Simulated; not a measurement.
# NdBi2O4Br, PBE: a self-consistent calculation at fixed positions

Program: an electronic-structure code (development build), plane waves with its own PAW datasets. The cell is strained, with displaced atoms. It was generated, and needn't be a real material.

## Input

Lengths are in Å, energies in eV and positions fractional. Keys for the starting density, mixing and convergence are left out.

```yaml
crystal:
  lattice:
    - [4.008255, 0.011353, -0.009625]
    - [0.011353, 3.996404, -0.009203]
    - [-0.022593, -0.021603, 9.395691]
  atoms:
    - { symbol: Nd, position: [0.993917, 0.011824, 0.995843], spin: 3.0 }
    - { symbol: Bi, position: [0.483434, 0.480501, 0.715617] }
    - { symbol: Bi, position: [0.522908, 0.491859, 0.272412] }
    - { symbol: O, position: [0.474979, 0.004601, 0.835876] }
    - { symbol: O, position: [0.999656, 0.48105, 0.844067] }
    - { symbol: O, position: [0.490006, 0.028812, 0.154708] }
    - { symbol: O, position: [0.022819, 0.474467, 0.184855] }
    - { symbol: Br, position: [0.983698, 0.026646, 0.505959] }
kpoints:
  mp_grid: { grid: [5, 5, 2], shift: [0.5, 0.5, 0.5] }
magnetization:
  spin_polarized: true
scf:
  occupations: { method: fermi_dirac, width: 0.0119 }
hamiltonian:
  pseudopotentials: { kind: paw }
  xc: pbe
basis:
  ecutwfc: 420
```

## Result

- Free energy: -37181.8551 eV per cell, -4647.7319 eV per atom (its zero depends on the PAW datasets)
- Energy extrapolated to zero smearing: -37181.8551 eV per cell
- Valence electrons: 75
- k-points at the start of the run: 25
- Spin: collinear
- Total spin moment of the cell: about 3.0 μB

Electrons near each atom are the smooth valence density's integral over a sphere (radii in Å: Nd 1.40, Bi 1.40, O 0.95, Br 1.40). The spheres may overlap, only waves up to 11 Å⁻¹ are summed, and the values aren't ionic charges. The spin moments are the program's own, from other spheres that don't overlap.

| Atom | Electrons | Spin moment, μB |
|---|---|---|
| Nd 1 | 11.46 | 2.91 |
| Bi 2 | 12.61 | 0.00 |
| Bi 3 | 12.77 | 0.00 |
| O 4 | 5.64 | -0.02 |
| O 5 | 5.63 | -0.02 |
| O 6 | 5.65 | -0.02 |
| O 7 | 5.68 | -0.02 |
| Br 8 | 6.05 | 0.00 |

Long-wave Fourier components of the smooth valence density, as its integral over the cell times exp(-iG·r), in electrons:

| h k l | d, Å | Re | Im |
|---|---|---|---|
| 0 0 1 | 9.396 | 13.3 | 0.05 |
| 0 0 2 | 4.698 | -16.2 | -0.58 |
| 1 0 0 | 4.008 | -6.59 | -0.69 |
| 0 1 0 | 3.996 | -6.72 | -5.61 |
| 1 0 -1 | 3.693 | 5.10 | -0.87 |
| 0 1 -1 | 3.684 | 8.52 | -2.11 |
| 1 0 1 | 3.680 | 9.08 | -1.03 |
| 0 1 1 | 3.671 | 8.16 | 0.31 |
| 0 0 3 | 3.132 | -5.98 | 3.55 |
| 1 0 -2 | 3.056 | 24.2 | -1.33 |
| 0 1 -2 | 3.051 | 26.4 | 1.18 |
| 1 0 2 | 3.042 | 22.5 | 3.51 |
| 0 1 2 | 3.037 | 24.3 | 1.42 |
| 1 1 0 | 2.838 | 5.83 | -0.10 |

This state isn't known to be the ground state. An open f shell has many self-consistent states, and a run often ends in a higher one.
